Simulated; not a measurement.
# S4Au2Ta2, r2SCAN: a self-consistent calculation at fixed positions

Program: an electronic-structure code (development build), plane waves with its own PAW datasets. The cell is a known structure type with other elements put in, then strained and with its atoms displaced. It was generated, and needn't be a real material.

## Input

Lengths are in Å, energies in eV and positions fractional. Keys for the starting density, mixing and convergence are left out.

```yaml
crystal:
  lattice:
    - [1.629367, 2.792729, 0.011654]
    - [-1.635041, 2.796004, 0.035126]
    - [-0.109603, 0.126117, 15.085412]
  atoms:
    - { symbol: S, position: [0.998382, 0.011626, 0.152728] }
    - { symbol: S, position: [0.97908, 0.001352, 0.658576] }
    - { symbol: S, position: [0.973405, 0.013836, 0.343839] }
    - { symbol: S, position: [0.988128, 0.008891, 0.844402] }
    - { symbol: Au, position: [0.996383, 0.018168, 0.501852] }
    - { symbol: Au, position: [0.979841, 0.022013, 0.999877] }
    - { symbol: Ta, position: [0.332477, 0.338335, 0.249198] }
    - { symbol: Ta, position: [0.678116, 0.665951, 0.750886] }
kpoints:
  mp_grid: { grid: [6, 6, 2], shift: [0.0, 0.5, 0.0] }
magnetization:
  spin_polarized: false
scf:
  occupations: { method: fermi_dirac }
  lower_state_search: "off"
hamiltonian:
  pseudopotentials: { kind: paw }
  xc: r2scan
basis:
  ecutwfc: 500
```

## Result

- Free energy: -49844.9205 eV per cell, -6230.6151 eV per atom (its zero depends on the PAW datasets)
- Energy extrapolated to zero smearing: -49844.9068 eV per cell
- Valence electrons: 88
- k-points at the start of the run: 36
- Spin: not polarised

Electrons near each atom are the smooth valence density's integral over a sphere (radii in Å: S 1.32, Au 1.40, Ta 1.40). The spheres may overlap, only waves up to 11 Å⁻¹ are summed, and the values aren't ionic charges.

| Atom | Electrons |
|---|---|
| S 1 | 5.86 |
| S 2 | 5.91 |
| S 3 | 5.85 |
| S 4 | 5.89 |
| Au 5 | 17.86 |
| Au 6 | 17.92 |
| Ta 7 | 11.81 |
| Ta 8 | 11.93 |

Long-wave Fourier components of the smooth valence density, as its integral over the cell times exp(-iG·r), in electrons:

| h k l | d, Å | Re | Im |
|---|---|---|---|
| 0 0 1 | 15.083 | 0.33 | 0.34 |
| 0 0 2 | 7.541 | 4.05 | -0.37 |
| 0 0 3 | 5.028 | -0.20 | 0.15 |
| 0 0 4 | 3.771 | 34.2 | -0.67 |
| 0 0 5 | 3.017 | -0.15 | 0.83 |
| 0 1 0 | 2.821 | 24.9 | -3.20 |
| 1 0 0 | 2.816 | 25.5 | 2.75 |
| 1 1 0 | 2.794 | 24.7 | -0.47 |
| 0 1 1 | 2.783 | -10.5 | 0.03 |
| 1 0 -1 | 2.771 | 10.7 | 0.32 |
| 1 0 1 | 2.766 | -10.7 | 1.40 |
| 0 1 -1 | 2.762 | 10.4 | -0.62 |
| 1 1 1 | 2.756 | 10.1 | 0.24 |
| 1 1 -1 | 2.739 | -9.79 | 0.85 |

This state isn't known to be the ground state.
